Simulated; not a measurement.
# Ni2, PBE: a self-consistent calculation at fixed positions

Program: an electronic-structure code (development build), plane waves with its own PAW datasets. The system is an isolated atom, molecule or cluster in a periodic box.

## Input

Lengths are in Å, energies in eV and positions fractional. Keys for the starting density, mixing and convergence are left out.

```yaml
crystal:
  lattice:
    - [7.726643, 0.0, 0.0]
    - [0.0, 7.640638, 0.0]
    - [0.0, 0.0, 11.452193]
  atoms:
    - { symbol: Ni, position: [0.254461, 0.39379, 0.087546] }
    - { symbol: Ni, position: [0.332178, 0.259252, 0.287983] }
kpoints:
  mp_grid: { grid: [1, 1, 1], shift: [0.0, 0.0, 0.0] }
magnetization:
  spin_polarized: false
scf:
  occupations: { method: fermi_dirac }
  lower_state_search: "off"
hamiltonian:
  pseudopotentials: { kind: paw }
  xc: pbe
basis:
  ecutwfc: 420
```

## Result

- Free energy: -11671.8231 eV per cell, -5835.9115 eV per atom (its zero depends on the PAW datasets)
- Energy extrapolated to zero smearing: -11671.5456 eV per cell
- Valence electrons: 36
- k-points at the start of the run: 1
- Spin: not polarised

Electrons near each atom are the smooth valence density's integral over a sphere (radii in Å: Ni 1.38). The spheres may overlap, only waves up to 11 Å⁻¹ are summed, and the values aren't ionic charges.

| Atom | Electrons |
|---|---|
| Ni 1 | 16.89 |
| Ni 2 | 16.89 |

Long-wave Fourier components of the smooth valence density, as its integral over the cell times exp(-iG·r), in electrons:

| h k l | d, Å | Re | Im |
|---|---|---|---|
| 0 0 1 | 11.452 | 10.9 | -26.4 |
| 1 0 0 | 7.727 | -8.91 | -31.9 |
| 0 1 0 | 7.641 | -14.4 | -27.6 |
| 1 0 1 | 6.405 | -21.5 | -2.57 |
| 1 0 -1 | 6.405 | 24.4 | -19.1 |
| 0 1 1 | 6.356 | -32.5 | 2.92 |
| 0 1 -1 | 6.356 | 10.8 | -12.9 |
| 0 0 2 | 5.726 | -7.39 | -7.34 |
| 1 1 0 | 5.433 | -23.3 | 21.9 |
| 1 -1 0 | 5.433 | 25.1 | 5.32 |
| 1 1 1 | 4.909 | 10.2 | 26.8 |
| 1 1 -1 | 4.909 | -20.2 | -9.17 |
| 1 -1 1 | 4.909 | 5.05 | -7.39 |
| 1 -1 -1 | 4.909 | 5.77 | 31.3 |

This state isn't known to be the ground state.
